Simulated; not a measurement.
# PrRbTe2, r2SCAN: a self-consistent calculation at fixed positions

Program: an electronic-structure code (development build), plane waves with its own PAW datasets. The cell is a known structure type with other elements put in, then strained and with its atoms displaced. It was generated, and needn't be a real material.

## Input

Lengths are in Å, energies in eV and positions fractional. Keys for the starting density, mixing and convergence are left out.

```yaml
crystal:
  lattice:
    - [4.756788, 0.049397, -0.05864]
    - [-2.335615, 3.997538, 0.027307]
    - [-2.470594, 1.311828, 8.694315]
  atoms:
    - { symbol: Pr, position: [0.017767, 0.068303, 0.986312] }
    - { symbol: Rb, position: [0.475208, 0.451714, 0.512811] }
    - { symbol: Te, position: [0.24917, 0.72666, 0.790434] }
    - { symbol: Te, position: [0.745112, 0.251548, 0.213942] }
kpoints:
  mp_grid: { grid: [5, 5, 2], shift: [0.0, 0.5, 0.0] }
magnetization:
  spin_polarized: false
scf:
  occupations: { method: cold, width: 0.1782 }
  lower_state_search: standard
hamiltonian:
  pseudopotentials: { kind: paw }
  xc: r2scan
basis:
  ecutwfc: 500
```

## Result

- Free energy: -24221.0397 eV per cell, -6055.2599 eV per atom (its zero depends on the PAW datasets)
- Energy extrapolated to zero smearing: -24221.0021 eV per cell
- Valence electrons: 54
- k-points at the start of the run: 26
- Spin: not polarised

Electrons near each atom are the smooth valence density's integral over a sphere (radii in Å: Pr 1.40, Rb 1.40, Te 1.40). The spheres may overlap, only waves up to 11 Å⁻¹ are summed, and the values aren't ionic charges.

| Atom | Electrons |
|---|---|
| Pr 1 | 10.29 |
| Rb 2 | 7.46 |
| Te 3 | 14.25 |
| Te 4 | 14.16 |

Long-wave Fourier components of the smooth valence density, as its integral over the cell times exp(-iG·r), in electrons:

| h k l | d, Å | Re | Im |
|---|---|---|---|
| 0 0 1 | 8.664 | 10.6 | 1.46 |
| 0 0 2 | 4.332 | -7.81 | 1.05 |
| 1 0 0 | 4.066 | 1.83 | -1.77 |
| 1 -1 -1 | 4.020 | -1.62 | 2.30 |
| 0 1 0 | 3.975 | -0.25 | -4.96 |
| 1 0 -1 | 3.962 | -9.80 | -0.93 |
| 1 -1 0 | 3.849 | -10.3 | 2.69 |
| 0 1 1 | 3.841 | -10.2 | -2.57 |
| 1 -1 -2 | 3.473 | 31.2 | 0.58 |
| 1 0 1 | 3.453 | 32.0 | 0.29 |
| 0 1 -1 | 3.421 | 30.0 | 0.24 |
| 1 0 -2 | 3.269 | -7.56 | -3.61 |
| 0 1 2 | 3.180 | -6.36 | -2.57 |
| 1 -1 1 | 3.166 | -5.26 | 3.81 |

This state isn't known to be the ground state.
